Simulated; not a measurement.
# Na6Lu2, r2SCAN: a self-consistent calculation at fixed positions

Program: an electronic-structure code (development build), plane waves with its own PAW datasets. The cell is a known structure type with other elements put in, at an estimated volume. It was generated, and needn't be a real material.

## Input

Lengths are in Å, energies in eV and positions fractional. Keys for the starting density, mixing and convergence are left out.

```yaml
crystal:
  lattice:
    - [3.49362, 5.145995, 0.0]
    - [3.49362, -5.145995, 0.0]
    - [0.0, 0.0, -4.668925]
  atoms:
    - { symbol: Na, position: [0.3079, 0.1179, 0.75] }
    - { symbol: Na, position: [0.6921, 0.8821, 0.25] }
    - { symbol: Na, position: [0.1179, 0.3079, 0.25] }
    - { symbol: Na, position: [0.8821, 0.6921, 0.75] }
    - { symbol: Lu, position: [0.3679, 0.6321, 0.75] }
    - { symbol: Lu, position: [0.6321, 0.3679, 0.25] }
    - { symbol: Na, position: [0.8249, 0.1751, 0.75] }
    - { symbol: Na, position: [0.1751, 0.8249, 0.25] }
kpoints:
  mp_grid: { grid: [3, 3, 4], shift: [0.5, 0.5, 0.5] }
magnetization:
  spin_polarized: false
scf:
  occupations: { method: fermi_dirac }
  lower_state_search: "off"
hamiltonian:
  pseudopotentials: { kind: paw }
  xc: r2scan
basis:
  ecutwfc: 500
```

## Result

- Free energy: -38412.5211 eV per cell, -4801.5651 eV per atom (its zero depends on the PAW datasets)
- Energy extrapolated to zero smearing: -38412.4421 eV per cell
- Valence electrons: 104
- k-points at the start of the run: 8
- Spin: not polarised

Electrons near each atom are the smooth valence density's integral over a sphere (radii in Å: Na 1.40, Lu 1.40). The spheres may overlap, only waves up to 11 Å⁻¹ are summed, and the values aren't ionic charges.

| Atom | Electrons |
|---|---|
| Na 1 | 8.56 |
| Na 2 | 8.56 |
| Na 3 | 8.56 |
| Na 4 | 8.56 |
| Lu 5 | 22.87 |
| Lu 6 | 22.87 |
| Na 7 | 8.52 |
| Na 8 | 8.52 |

Long-wave Fourier components of the smooth valence density, as its integral over the cell times exp(-iG·r), in electrons:

| h k l | d, Å | Re | Im |
|---|---|---|---|
| 1 0 0 | 5.781 | -16.5 | 0.00 |
| 0 1 0 | 5.781 | -16.5 | 0.00 |
| 1 -1 0 | 5.146 | -1.48 | 0.00 |
| 1 0 1 | 3.632 | 18.7 | 0.00 |
| 1 0 -1 | 3.632 | -18.7 | 0.00 |
| 0 1 1 | 3.632 | -18.7 | 0.00 |
| 0 1 -1 | 3.632 | 18.7 | 0.00 |
| 1 1 0 | 3.494 | 25.9 | 0.00 |
| 1 -1 1 | 3.458 | -21.9 | 0.00 |
| 1 -1 -1 | 3.458 | 21.9 | 0.00 |
| 2 -1 0 | 3.079 | 13.0 | 0.00 |
| 1 -2 0 | 3.079 | 13.0 | 0.00 |
| 2 0 0 | 2.890 | -19.0 | 0.00 |
| 0 2 0 | 2.890 | -19.0 | 0.00 |

This state isn't known to be the ground state.
